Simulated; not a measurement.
# SrSnHB, a composed functional: a self-consistent calculation at fixed positions

Program: an electronic-structure code (development build), plane waves with its own PAW datasets. The cell is a known structure type with other elements put in, at an estimated volume. It was generated, and needn't be a real material.

## Input

Lengths are in Å, energies in eV and positions fractional. Keys for the starting density, mixing and convergence are left out.

```yaml
crystal:
  lattice:
    - [4.264003, 0.0, 0.0]
    - [-2.132002, 3.692739, 0.0]
    - [0.0, 0.0, 4.937717]
  atoms:
    - { symbol: Sr, position: [0.0, 0.0, 0.0] }
    - { symbol: Sn, position: [0.3333, 0.6667, 0.4521] }
    - { symbol: H, position: [0.6667, 0.3333, 0.9366] }
    - { symbol: B, position: [0.6667, 0.3333, 0.6006] }
kpoints:
  mp_grid: { grid: [5, 5, 4], shift: [0.0, 0.0, 0.5] }
magnetization:
  spin_polarized: false
scf:
  occupations: { method: fermi_dirac, width: 0.018 }
  lower_state_search: "off"
hamiltonian:
  pseudopotentials: { kind: paw }
  xc:
    exchange: { pbe: { weight: 1.0, kappa: 1.182, mu: 0.1889 } }
    correlation: pbe
basis:
  ecutwfc: 420
```

## Result

- Free energy: -9702.6163 eV per cell, -2425.6541 eV per atom (its zero depends on the PAW datasets)
- Energy extrapolated to zero smearing: -9702.6163 eV per cell
- Valence electrons: 28
- k-points at the start of the run: 30
- Spin: not polarised

Electrons near each atom are the smooth valence density's integral over a sphere (radii in Å: Sr 1.40, Sn 1.40, H 0.66, B 1.15). The spheres may overlap, only waves up to 11 Å⁻¹ are summed, and the values aren't ionic charges.

| Atom | Electrons |
|---|---|
| Sr 1 | 8.05 |
| Sn 2 | 12.28 |
| H 3 | 0.63 |
| B 4 | 2.35 |

Long-wave Fourier components of the smooth valence density, as its integral over the cell times exp(-iG·r), in electrons:

| h k l | d, Å | Re | Im |
|---|---|---|---|
| 0 0 1 | 4.938 | -4.54 | -1.65 |
| 0 1 0 | 3.693 | -0.40 | 6.10 |
| 1 0 0 | 3.693 | -0.40 | -6.10 |
| 1 -1 0 | 3.693 | -0.41 | 6.10 |
| 0 1 1 | 2.957 | 11.6 | -5.55 |
| 0 1 -1 | 2.957 | 5.57 | -7.01 |
| 1 0 1 | 2.957 | 5.57 | 7.01 |
| 1 0 -1 | 2.957 | 11.6 | 5.55 |
| 1 -1 1 | 2.957 | 11.6 | -5.54 |
| 1 -1 -1 | 2.957 | 5.58 | -7.01 |
| 0 0 2 | 2.469 | 9.71 | 3.35 |
| 1 1 0 | 2.132 | 9.27 | 0.00 |
| 1 -2 0 | 2.132 | 9.27 | 0.00 |
| 2 -1 0 | 2.132 | 9.27 | 0.00 |

This state isn't known to be the ground state.
